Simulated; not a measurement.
# Cl6PtMn, a composed functional: a self-consistent calculation at fixed positions

Program: an electronic-structure code (development build), plane waves with its own PAW datasets. The cell is a known structure type with other elements put in, at an estimated volume. It was generated, and needn't be a real material.

## Input

Lengths are in Å, energies in eV and positions fractional. Keys for the starting density, mixing and convergence are left out.

```yaml
crystal:
  lattice:
    - [6.463991, 0.0, 0.0]
    - [-3.231996, 5.597981, 0.0]
    - [0.0, -3.731983, 6.023741]
  atoms:
    - { symbol: Cl, position: [0.239, 0.888, 0.76] }
    - { symbol: Cl, position: [0.872, 0.111, 0.76] }
    - { symbol: Cl, position: [0.649, 0.521, 0.76] }
    - { symbol: Cl, position: [0.761, 0.112, 0.24] }
    - { symbol: Cl, position: [0.128, 0.889, 0.24] }
    - { symbol: Cl, position: [0.351, 0.479, 0.24] }
    - { symbol: Pt, position: [0.0, 0.0, 0.0] }
    - { symbol: Mn, position: [0.5, 0.0, 0.5] }
kpoints:
  mp_grid: { grid: [4, 4, 3], shift: [0.0, 0.0, 0.0] }
magnetization:
  spin_polarized: false
scf:
  occupations: { method: fermi_dirac }
  lower_state_search: "off"
hamiltonian:
  pseudopotentials: { kind: paw }
  xc: { exchange: r2scan, correlation: pbe }
basis:
  ecutwfc: 500
```

## Result

- Free energy: -22942.8457 eV per cell, -2867.8557 eV per atom (its zero depends on the PAW datasets)
- Energy extrapolated to zero smearing: -22942.7359 eV per cell
- Valence electrons: 75
- k-points at the start of the run: 26
- Spin: not polarised

Electrons near each atom are the smooth valence density's integral over a sphere (radii in Å: Cl 1.28, Pt 1.40, Mn 1.40). The spheres may overlap, only waves up to 11 Å⁻¹ are summed, and the values aren't ionic charges.

| Atom | Electrons |
|---|---|
| Cl 1 | 6.19 |
| Cl 2 | 6.19 |
| Cl 3 | 6.19 |
| Cl 4 | 6.19 |
| Cl 5 | 6.19 |
| Cl 6 | 6.19 |
| Pt 7 | 16.80 |
| Mn 8 | 13.71 |

Long-wave Fourier components of the smooth valence density, as its integral over the cell times exp(-iG·r), in electrons:

| h k l | d, Å | Re | Im |
|---|---|---|---|
| 0 0 1 | 6.024 | 4.47 | 0.00 |
| 0 1 -1 | 5.347 | 3.93 | 0.00 |
| 1 0 0 | 5.347 | 3.93 | 0.00 |
| 1 -1 0 | 5.347 | 3.93 | 0.00 |
| 1 0 -1 | 4.759 | 32.2 | 0.00 |
| 1 -1 1 | 4.759 | 32.2 | 0.00 |
| 0 1 0 | 4.759 | 32.2 | 0.00 |
| 0 1 -2 | 3.516 | 18.7 | 0.00 |
| 1 0 1 | 3.516 | 18.7 | 0.00 |
| 1 -1 -1 | 3.516 | 18.7 | 0.00 |
| 1 1 -1 | 3.232 | 11.8 | 0.00 |
| 1 -2 1 | 3.232 | 11.8 | 0.00 |
| 2 -1 0 | 3.232 | 11.8 | 0.00 |
| 1 0 -2 | 3.036 | -0.26 | 0.00 |

This state isn't known to be the ground state.
